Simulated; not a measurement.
# MnRb2Cl6, PBEsol +U: a self-consistent calculation at fixed positions

Program: an electronic-structure code (development build), plane waves with its own PAW datasets. The cell is a known structure type with other elements put in, at an estimated volume. It was generated, and needn't be a real material.

## Input

Lengths are in Å, energies in eV and positions fractional. Keys for the starting density, mixing and convergence are left out.

```yaml
crystal:
  lattice:
    - [0.0, 5.02317616, 5.02317616]
    - [5.02317616, 0.0, 5.02317616]
    - [5.02317616, 5.02317616, 0.0]
  atoms:
    - { symbol: Mn, position: [0.0, 0.0, 0.0], spin: 4.5 }
    - { symbol: Rb, position: [0.25, 0.25, 0.25], spin: 0.0 }
    - { symbol: Rb, position: [0.75, 0.75, 0.75], spin: 0.0 }
    - { symbol: Cl, position: [0.76, 0.24, 0.24], spin: 0.0 }
    - { symbol: Cl, position: [0.24, 0.76, 0.24], spin: 0.0 }
    - { symbol: Cl, position: [0.24, 0.76, 0.76], spin: 0.0 }
    - { symbol: Cl, position: [0.76, 0.24, 0.76], spin: 0.0 }
    - { symbol: Cl, position: [0.24, 0.24, 0.76], spin: 0.0 }
    - { symbol: Cl, position: [0.76, 0.76, 0.24], spin: 0.0 }
kpoints:
  mp_grid: { grid: [3, 3, 3], shift: [0.0, 0.0, 0.0] }
magnetization:
  spin_polarized: true
scf:
  occupations: { method: fermi_dirac }
hamiltonian:
  pseudopotentials: { kind: paw }
  xc: pbesol
  hubbard:
    projectors: all-electron-ortho-atomic
    sites: [{ species: Mn, l: d, u_eff: 5.6 }]
    double_counting: amf
basis:
  ecutwfc: 420
```

## Result

- Free energy: -16681.8853 eV per cell, -1853.5428 eV per atom (its zero depends on the PAW datasets)
- Energy extrapolated to zero smearing: -16681.8746 eV per cell
- Valence electrons: 75
- k-points at the start of the run: 14 (the crystal's symmetry wasn't imposed)
- Spin: collinear
- Total spin moment of the cell: about 1.0 μB

Electrons near each atom are the smooth valence density's integral over a sphere (radii in Å: Mn 1.40, Rb 1.40, Cl 1.28). The spheres may overlap, only waves up to 11 Å⁻¹ are summed, and the values aren't ionic charges. The spin moments are the program's own, from other spheres that don't overlap.

| Atom | Electrons | Spin moment, μB |
|---|---|---|
| Mn 1 | 14.15 | 0.38 |
| Rb 2 | 7.43 | 0.00 |
| Rb 3 | 7.43 | 0.00 |
| Cl 4 | 6.13 | 0.11 |
| Cl 5 | 6.13 | 0.05 |
| Cl 6 | 6.13 | 0.11 |
| Cl 7 | 6.13 | 0.05 |
| Cl 8 | 6.13 | 0.05 |
| Cl 9 | 6.13 | 0.05 |

Eigenvalues of the Hubbard occupation matrices (spin up; spin down):

- Mn 1 3d: 0.06 0.32 0.43 1.00 1.00; 0.07 0.07 0.58 0.69 1.00

Long-wave Fourier components of the smooth valence density, as its integral over the cell times exp(-iG·r), in electrons:

| h k l | d, Å | Re | Im |
|---|---|---|---|
| 0 0 1 | 5.800 | 15.4 | 0.00 |
| 0 1 0 | 5.800 | 15.4 | 0.00 |
| 1 0 0 | 5.800 | 15.4 | 0.00 |
| 1 1 1 | 5.800 | 15.4 | 0.00 |
| 0 1 1 | 5.023 | 10.7 | 0.00 |
| 1 0 1 | 5.023 | 10.7 | 0.00 |
| 1 1 0 | 5.023 | 10.7 | 0.00 |
| 0 1 -1 | 3.552 | 12.6 | 0.00 |
| 1 0 -1 | 3.552 | 12.6 | 0.00 |
| 1 1 2 | 3.552 | 12.6 | 0.00 |
| 1 2 1 | 3.552 | 12.6 | 0.00 |
| 1 -1 0 | 3.552 | 12.6 | 0.00 |
| 2 1 1 | 3.552 | 12.6 | 0.00 |
| 0 1 2 | 3.029 | 9.76 | 0.00 |

This state isn't known to be the ground state.
